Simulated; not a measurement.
# Li2Ir2F12, r2SCAN: a self-consistent calculation at fixed positions

Program: an electronic-structure code (development build), plane waves with its own PAW datasets. The cell is a slab in vacuum. It was generated, and needn't be a real material.

## Input

Lengths are in Å, energies in eV and positions fractional. Keys for the starting density, mixing and convergence are left out.

```yaml
crystal:
  lattice:
    - [5.121625, 0.0, 0.0]
    - [2.576732, 4.822835, 0.0]
    - [0.0, 0.0, 24.95726473]
  atoms:
    - { symbol: Li, position: [0.487475, 0.477607, 0.3405822] }
    - { symbol: Li, position: [0.118804, 0.204249, 0.51162728] }
    - { symbol: Ir, position: [0.789718, 0.840146, 0.42808486] }
    - { symbol: Ir, position: [0.425505, 0.575508, 0.59363299] }
    - { symbol: F, position: [0.077229, 0.533294, 0.46531449] }
    - { symbol: F, position: [0.714601, 0.24438, 0.63732678] }
    - { symbol: F, position: [0.042694, 0.708742, 0.36133876] }
    - { symbol: F, position: [0.683314, 0.412332, 0.53181773] }
    - { symbol: F, position: [0.598923, 0.631137, 0.40512563] }
    - { symbol: F, position: [0.256643, 0.35141, 0.57310829] }
    - { symbol: F, position: [0.529274, 0.138113, 0.38929144] }
    - { symbol: F, position: [0.143249, 0.881422, 0.55249305] }
    - { symbol: F, position: [0.541814, 0.98077, 0.48764753] }
    - { symbol: F, position: [0.200223, 0.688557, 0.65941781] }
    - { symbol: F, position: [0.992945, 0.048241, 0.44703561] }
    - { symbol: F, position: [0.640109, 0.764004, 0.61606419] }
kpoints:
  mp_grid: { grid: [4, 4, 1], shift: [0.5, 0.0, 0.0] }
magnetization:
  spin_polarized: false
scf:
  occupations: { method: fermi_dirac, width: 0.0227 }
  lower_state_search: "off"
hamiltonian:
  pseudopotentials: { kind: paw }
  xc: r2scan
efield:
  axis: 3
  dipole_correction: true
  amplitude: 0.115
basis:
  ecutwfc: 500
```

## Result

- Free energy: -34019.3883 eV per cell, -2126.2118 eV per atom (its zero depends on the PAW datasets)
- Energy extrapolated to zero smearing: -34019.3506 eV per cell
- Valence electrons: 124
- k-points at the start of the run: 8
- Spin: not polarised

Electrons near each atom are the smooth valence density's integral over a sphere (radii in Å: Li 1.40, Ir 1.40, F 0.96). The spheres may overlap, only waves up to 11 Å⁻¹ are summed, and the values aren't ionic charges.

| Atom | Electrons |
|---|---|
| Li 1 | 2.58 |
| Li 2 | 3.29 |
| Ir 3 | 16.82 |
| Ir 4 | 16.37 |
| F 5 | 6.74 |
| F 6 | 6.59 |
| F 7 | 6.73 |
| F 8 | 6.70 |
| F 9 | 6.75 |
| F 10 | 6.73 |
| F 11 | 6.80 |
| F 12 | 6.71 |
| F 13 | 6.75 |
| F 14 | 6.61 |
| F 15 | 6.72 |
| F 16 | 6.64 |

Long-wave Fourier components of the smooth valence density, as the integral over the cell of the density times exp(-iG·r), in electrons:

| h k l | d, Å | Re | Im |
|---|---|---|---|
| 0 0 1 | 24.957 | -103 | 4.33 |
| 0 0 2 | 12.479 | 52.1 | -4.02 |
| 0 0 3 | 8.319 | 0.49 | -1.34 |
| 0 0 4 | 6.239 | -30.7 | 7.74 |
| 0 0 5 | 4.992 | 32.7 | -10.5 |
| 0 1 0 | 4.823 | -7.80 | 22.6 |
| 0 1 1 | 4.735 | 7.04 | -27.3 |
| 0 1 -1 | 4.735 | 1.57 | -6.48 |
| 1 1 0 | 4.530 | 9.96 | 18.1 |
| 1 0 0 | 4.517 | -10.3 | 6.68 |
| 0 1 2 | 4.498 | -2.26 | 21.5 |
| 0 1 -2 | 4.498 | 9.31 | -14.2 |
| 1 1 1 | 4.457 | 1.73 | 3.50 |
| 1 1 -1 | 4.457 | -12.1 | -28.8 |

This state isn't known to be the ground state.
